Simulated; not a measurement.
# Ag5Eu, PBE: a self-consistent calculation at fixed positions

Program: an electronic-structure code (development build), plane waves with its own PAW datasets. The cell is strained, with displaced atoms. It was generated, and needn't be a real material.

## Input

Lengths are in Å, energies in eV and positions fractional. Keys for the starting density, mixing and convergence are left out.

```yaml
crystal:
  lattice:
    - [5.548278, 0.005348, 0.00918]
    - [-2.769507, 4.823212, -0.031027]
    - [0.007585, -0.025224, 4.574034]
  atoms:
    - { symbol: Ag, position: [0.354409, 0.706302, 0.985041] }
    - { symbol: Ag, position: [0.692632, 0.368759, 0.006484] }
    - { symbol: Ag, position: [0.507254, 0.95412, 0.500205] }
    - { symbol: Ag, position: [0.546736, 0.540979, 0.511045] }
    - { symbol: Ag, position: [0.96534, 0.467937, 0.496379] }
    - { symbol: Eu, position: [0.042824, 0.027512, 0.0302] }
kpoints:
  mp_grid: { grid: [4, 4, 4], shift: [0.5, 0.5, 0.0] }
magnetization:
  spin_polarized: true
scf:
  occupations: { method: gaussian, width: 0.061 }
hamiltonian:
  pseudopotentials: { kind: paw }
  xc: pbe
basis:
  ecutwfc: 420
```

## Result

- Free energy: -46719.3134 eV per cell, -7786.5522 eV per atom (its zero depends on the PAW datasets)
- Energy extrapolated to zero smearing: -46719.3111 eV per cell
- Valence electrons: 112
- k-points at the start of the run: 32
- Spin: collinear
- Total spin moment of the cell: about 7.1 μB

Electrons near each atom are the smooth valence density's integral over a sphere (radii in Å: Ag 1.40, Eu 1.40). The spheres may overlap, only waves up to 11 Å⁻¹ are summed, and the values aren't ionic charges. The spin moments are the program's own, from other spheres that don't overlap.

| Atom | Electrons | Spin moment, μB |
|---|---|---|
| Ag 1 | 18.21 | 0.00 |
| Ag 2 | 18.19 | 0.00 |
| Ag 3 | 18.29 | 0.01 |
| Ag 4 | 18.29 | 0.00 |
| Ag 5 | 18.22 | 0.01 |
| Eu 6 | 14.76 | 6.79 |

Long-wave Fourier components of the smooth valence density, as its integral over the cell times exp(-iG·r), in electrons:

| h k l | d, Å | Re | Im |
|---|---|---|---|
| 0 1 0 | 4.826 | -18.2 | 6.86 |
| 1 0 0 | 4.814 | -18.5 | 7.67 |
| 1 -1 0 | 4.806 | -18.9 | 1.67 |
| 0 0 1 | 4.574 | -3.16 | -0.84 |
| 0 1 -1 | 3.338 | 13.0 | -0.81 |
| 1 -1 1 | 3.327 | 7.37 | -7.29 |
| 1 0 -1 | 3.320 | 9.45 | -4.52 |
| 1 0 1 | 3.312 | 11.0 | -11.9 |
| 0 1 1 | 3.302 | 8.41 | -5.81 |
| 1 -1 -1 | 3.300 | 10.7 | -4.73 |
| 1 1 0 | 2.785 | 18.0 | -26.7 |
| 1 -2 0 | 2.781 | 22.0 | 10.4 |
| 2 -1 0 | 2.774 | 20.3 | -7.93 |
| 0 2 0 | 2.413 | 25.0 | 6.95 |

This state isn't known to be the ground state.
